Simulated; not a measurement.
# VF3K, a composed functional: a self-consistent calculation at fixed positions

Program: an electronic-structure code (development build), plane waves with its own PAW datasets. The cell is strained, with displaced atoms. It was generated, and needn't be a real material.

## Input

Lengths are in Å, energies in eV and positions fractional. Keys for the starting density, mixing and convergence are left out.

```yaml
crystal:
  lattice:
    - [4.09668, 0.049762, 0.013949]
    - [0.049762, 4.168536, -0.011608]
    - [0.013949, -0.011608, 4.262592]
  atoms:
    - { symbol: V, position: [0.507632, 0.524809, 0.512229], spin: 2.0 }
    - { symbol: F, position: [0.5093, 0.473148, 0.998902] }
    - { symbol: F, position: [0.966211, 0.532079, 0.542846] }
    - { symbol: F, position: [0.483223, 0.975266, 0.515776] }
    - { symbol: K, position: [0.022915, 0.020519, 0.003163] }
kpoints:
  mp_grid: { grid: [5, 4, 4], shift: [0, 0, 0] }
magnetization:
  spin_polarized: true
scf:
  occupations: { method: fermi_dirac }
hamiltonian:
  pseudopotentials: { kind: paw }
  xc:
    exchange: pbe
    correlation: pbe
    exx: [{ coeff: 0.246, omega: 0.416 }, { coeff: 0.061 }]
basis:
  ecutwfc: 420
```

## Result

- Free energy: -6880.4099 eV per cell, -1376.0820 eV per atom (its zero depends on the PAW datasets)
- Energy extrapolated to zero smearing: -6880.4099 eV per cell
- Valence electrons: 43
- k-points at the start of the run: 42
- Spin: collinear
- Total spin moment of the cell: about 3.0 μB

Electrons near each atom are the smooth valence density's integral over a sphere (radii in Å: V 1.40, F 0.96, K 1.40). The spheres may overlap, only waves up to 11 Å⁻¹ are summed, and the values aren't ionic charges. The spin moments are the program's own, from other spheres that don't overlap.

| Atom | Electrons | Spin moment, μB |
|---|---|---|
| V 1 | 12.53 | 2.08 |
| F 2 | 6.76 | 0.02 |
| F 3 | 6.80 | 0.03 |
| F 4 | 6.80 | 0.03 |
| K 5 | 7.82 | 0.00 |

Long-wave Fourier components of the smooth valence density, as its integral over the cell times exp(-iG·r), in electrons:

| h k l | d, Å | Re | Im |
|---|---|---|---|
| 0 0 1 | 4.263 | -9.65 | 3.01 |
| 0 1 0 | 4.168 | -9.69 | 1.91 |
| 1 0 0 | 4.096 | -10.0 | 0.59 |
| 0 1 -1 | 2.988 | 8.05 | -3.15 |
| 0 1 1 | 2.972 | 7.03 | -6.47 |
| 1 0 1 | 2.963 | 7.69 | -1.22 |
| 1 1 0 | 2.957 | 7.58 | -3.92 |
| 1 0 -1 | 2.943 | 8.24 | -1.46 |
| 1 -1 0 | 2.887 | 7.90 | -2.34 |
| 1 1 1 | 2.431 | 11.2 | 0.97 |
| 1 1 -1 | 2.429 | 10.7 | 3.47 |
| 1 -1 1 | 2.400 | 11.0 | -1.43 |
| 1 -1 -1 | 2.381 | 10.0 | 0.85 |
| 0 0 2 | 2.131 | 21.7 | -4.07 |

This state isn't known to be the ground state.
